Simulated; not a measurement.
# Nb2S4, a composed functional: a self-consistent calculation at fixed positions

Program: an electronic-structure code (development build), plane waves with its own PAW datasets. The cell is a known structure type with other elements put in, at an estimated volume. It was generated, and needn't be a real material.

## Input

Lengths are in Å, energies in eV and positions fractional. Keys for the starting density, mixing and convergence are left out.

```yaml
crystal:
  lattice:
    - [3.27433609, 0.0, 0.0]
    - [-1.63716755, 2.8356597, 0.0]
    - [0.0, 0.0, 11.95221485]
  atoms:
    - { symbol: Nb, position: [0.0, 0.0, 0.25], spin: 1.0 }
    - { symbol: Nb, position: [0.0, 0.0, 0.75], spin: -1.0 }
    - { symbol: S, position: [0.33333, 0.66667, 0.1212] }
    - { symbol: S, position: [0.66666, 0.33333, 0.6212] }
    - { symbol: S, position: [0.33333, 0.66667, 0.3788] }
    - { symbol: S, position: [0.66667, 0.33334, 0.8788] }
kpoints:
  mp_grid: { grid: [6, 6, 2], shift: [0, 0, 0] }
magnetization:
  spin_polarized: true
scf:
  occupations: { method: gaussian, width: 0.1426 }
hamiltonian:
  pseudopotentials: { kind: paw }
  xc:
    exchange: pbe
    correlation: pbe
    exx: [{ coeff: 0.338, omega: 0.464 }, { coeff: 0.075 }]
total_charge: -1
basis:
  ecutwfc: 420
```

## Result

- Free energy: -12717.8549 eV per cell, -2119.6425 eV per atom (its zero depends on the PAW datasets)
- Energy extrapolated to zero smearing: -12717.8531 eV per cell
- Valence electrons: 51
- k-points at the start of the run: 14
- Spin: collinear, with every site's spin moment under 0.01 μB

Electrons near each atom are the smooth valence density's integral over a sphere (radii in Å: Nb 1.40, S 1.32). The spheres may overlap, only waves up to 11 Å⁻¹ are summed, and the values aren't ionic charges.

| Atom | Electrons |
|---|---|
| Nb 1 | 11.69 |
| Nb 2 | 11.69 |
| S 3 | 5.61 |
| S 4 | 5.61 |
| S 5 | 5.61 |
| S 6 | 5.61 |

Long-wave Fourier components of the smooth valence density, as its integral over the cell times exp(-iG·r), in electrons:

| h k l | d, Å | Re | Im |
|---|---|---|---|
| 0 0 2 | 5.976 | -20.6 | 0.00 |
| 0 0 4 | 2.988 | 3.06 | 0.00 |
| 0 1 0 | 2.836 | 7.84 | 0.00 |
| 1 -1 0 | 2.836 | 7.84 | 0.00 |
| 1 0 0 | 2.836 | 7.84 | 0.00 |
| 0 1 1 | 2.759 | 5.44 | 0.00 |
| 0 1 -1 | 2.759 | -5.44 | 0.00 |
| 1 -1 1 | 2.759 | 5.44 | 0.00 |
| 1 -1 -1 | 2.759 | -5.44 | 0.00 |
| 1 0 1 | 2.759 | -5.44 | 0.00 |
| 1 0 -1 | 2.759 | 5.44 | 0.00 |
| 0 1 2 | 2.562 | -11.2 | 0.00 |
| 0 1 -2 | 2.562 | -11.2 | 0.00 |
| 1 -1 2 | 2.562 | -11.2 | 0.00 |

This state isn't known to be the ground state.
